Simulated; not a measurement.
# BPd3Nd, PBE: a self-consistent calculation at fixed positions

Program: an electronic-structure code (development build), plane waves with its own PAW datasets. The cell is strained, with displaced atoms. It was generated, and needn't be a real material.

## Input

Lengths are in Å, energies in eV and positions fractional. Keys for the starting density, mixing and convergence are left out.

```yaml
crystal:
  lattice:
    - [4.162688, -0.047912, 0.005897]
    - [-0.047912, 4.137855, 0.014871]
    - [0.005897, 0.014871, 4.206551]
  atoms:
    - { symbol: B, position: [0.499766, 0.501214, 0.495068] }
    - { symbol: Pd, position: [0.006232, 0.501167, 0.484388] }
    - { symbol: Pd, position: [0.49034, 0.003134, 0.482659] }
    - { symbol: Pd, position: [0.480198, 0.501624, 0.968575] }
    - { symbol: Nd, position: [0.012014, 0.995313, 0.011053] }
kpoints:
  mp_grid: { grid: [4, 4, 4], shift: [0.0, 0.0, 0.5] }
magnetization:
  spin_polarized: false
scf:
  occupations: { method: fermi_dirac }
  lower_state_search: "off"
hamiltonian:
  pseudopotentials: { kind: paw }
  xc: pbe
basis:
  ecutwfc: 420
```

## Result

- Free energy: -28405.6663 eV per cell, -5681.1333 eV per atom (its zero depends on the PAW datasets)
- Energy extrapolated to zero smearing: -28405.3567 eV per cell
- Valence electrons: 71
- k-points at the start of the run: 32
- Spin: not polarised

Electrons near each atom are the smooth valence density's integral over a sphere (radii in Å: B 1.15, Pd 1.40, Nd 1.40). The spheres may overlap, only waves up to 11 Å⁻¹ are summed, and the values aren't ionic charges.

| Atom | Electrons |
|---|---|
| B 1 | 3.44 |
| Pd 2 | 17.69 |
| Pd 3 | 17.70 |
| Pd 4 | 17.69 |
| Nd 5 | 11.72 |

Long-wave Fourier components of the smooth valence density, as its integral over the cell times exp(-iG·r), in electrons:

| h k l | d, Å | Re | Im |
|---|---|---|---|
| 0 0 1 | 4.207 | -7.24 | -0.86 |
| 1 0 0 | 4.162 | -6.98 | -3.89 |
| 0 1 0 | 4.137 | -7.09 | 0.26 |
| 1 -1 0 | 2.969 | -3.85 | 0.32 |
| 1 0 1 | 2.963 | -3.38 | -3.31 |
| 0 1 1 | 2.960 | -3.57 | -2.38 |
| 1 0 -1 | 2.954 | -3.64 | 1.80 |
| 0 1 -1 | 2.939 | -3.52 | 3.24 |
| 1 1 0 | 2.901 | -3.84 | 1.06 |
| 1 -1 -1 | 2.429 | 32.3 | -2.27 |
| 1 -1 1 | 2.422 | 31.5 | 4.67 |
| 1 1 1 | 2.396 | 31.3 | 4.22 |
| 1 1 -1 | 2.380 | 31.4 | -2.63 |
| 0 0 2 | 2.103 | 26.9 | 5.86 |

This state isn't known to be the ground state.
